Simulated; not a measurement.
# Mn2S4Cs4, r2SCAN: a self-consistent calculation at fixed positions

Program: an electronic-structure code (development build), plane waves with its own PAW datasets. The cell is strained, with displaced atoms. It was generated, and needn't be a real material.

## Input

Lengths are in Å, energies in eV and positions fractional. Keys for the starting density, mixing and convergence are left out.

```yaml
crystal:
  lattice:
    - [-0.002225, 0.001426, 6.413365]
    - [7.629112, -0.006138, -0.002633]
    - [3.810095, 6.898857, -3.206467]
  atoms:
    - { symbol: Mn, position: [0.258048, 0.997392, 0.999447] }
    - { symbol: Mn, position: [0.75916, 0.997904, 0.998925] }
    - { symbol: S, position: [0.911906, 0.263908, 0.817023] }
    - { symbol: S, position: [0.10665, 0.732149, 0.185161] }
    - { symbol: S, position: [0.594374, 0.089095, 0.186105] }
    - { symbol: S, position: [0.405057, 0.923814, 0.804283] }
    - { symbol: Cs, position: [0.145583, 0.18371, 0.30095] }
    - { symbol: Cs, position: [0.84359, 0.802221, 0.702338] }
    - { symbol: Cs, position: [0.350708, 0.481876, 0.701013] }
    - { symbol: Cs, position: [0.657636, 0.499026, 0.300164] }
kpoints:
  mp_grid: { grid: [3, 3, 3], shift: [0.0, 0.0, 0.5] }
magnetization:
  spin_polarized: false
scf:
  occupations: { method: fermi_dirac }
  lower_state_search: "off"
hamiltonian:
  pseudopotentials: { kind: paw }
  xc: r2scan
basis:
  ecutwfc: 500
```

## Result

- Free energy: -34180.9175 eV per cell, -3418.0917 eV per atom (its zero depends on the PAW datasets)
- Energy extrapolated to zero smearing: -34180.6735 eV per cell
- Valence electrons: 90
- k-points at the start of the run: 14
- Spin: not polarised

Electrons near each atom are the smooth valence density's integral over a sphere (radii in Å: Mn 1.40, S 1.32, Cs 1.40). The spheres may overlap, only waves up to 11 Å⁻¹ are summed, and the values aren't ionic charges.

| Atom | Electrons |
|---|---|
| Mn 1 | 14.25 |
| Mn 2 | 14.21 |
| S 3 | 5.30 |
| S 4 | 5.29 |
| S 5 | 5.28 |
| S 6 | 5.28 |
| Cs 7 | 6.69 |
| Cs 8 | 6.69 |
| Cs 9 | 6.69 |
| Cs 10 | 6.69 |

Long-wave Fourier components of the smooth valence density, as its integral over the cell times exp(-iG·r), in electrons:

| h k l | d, Å | Re | Im |
|---|---|---|---|
| 0 0 1 | 6.903 | 27.3 | 0.28 |
| 0 1 0 | 6.682 | 26.8 | -0.60 |
| 0 1 1 | 6.673 | 26.2 | 0.41 |
| 1 0 0 | 5.817 | 0.13 | -0.04 |
| 1 0 -1 | 5.815 | 0.30 | 0.30 |
| 1 -1 -1 | 4.911 | 0.41 | -0.84 |
| 1 1 0 | 4.907 | 0.36 | -0.33 |
| 1 -1 0 | 4.004 | 1.77 | -0.53 |
| 1 1 -1 | 4.001 | 2.57 | 1.74 |
| 1 -1 -2 | 3.999 | -1.52 | 0.08 |
| 1 1 1 | 3.998 | -1.65 | -1.11 |
| 0 1 -1 | 3.943 | 31.6 | 0.20 |
| 0 1 2 | 3.938 | 31.6 | 0.88 |
| 0 2 1 | 3.815 | 7.10 | 0.28 |

This state isn't known to be the ground state.
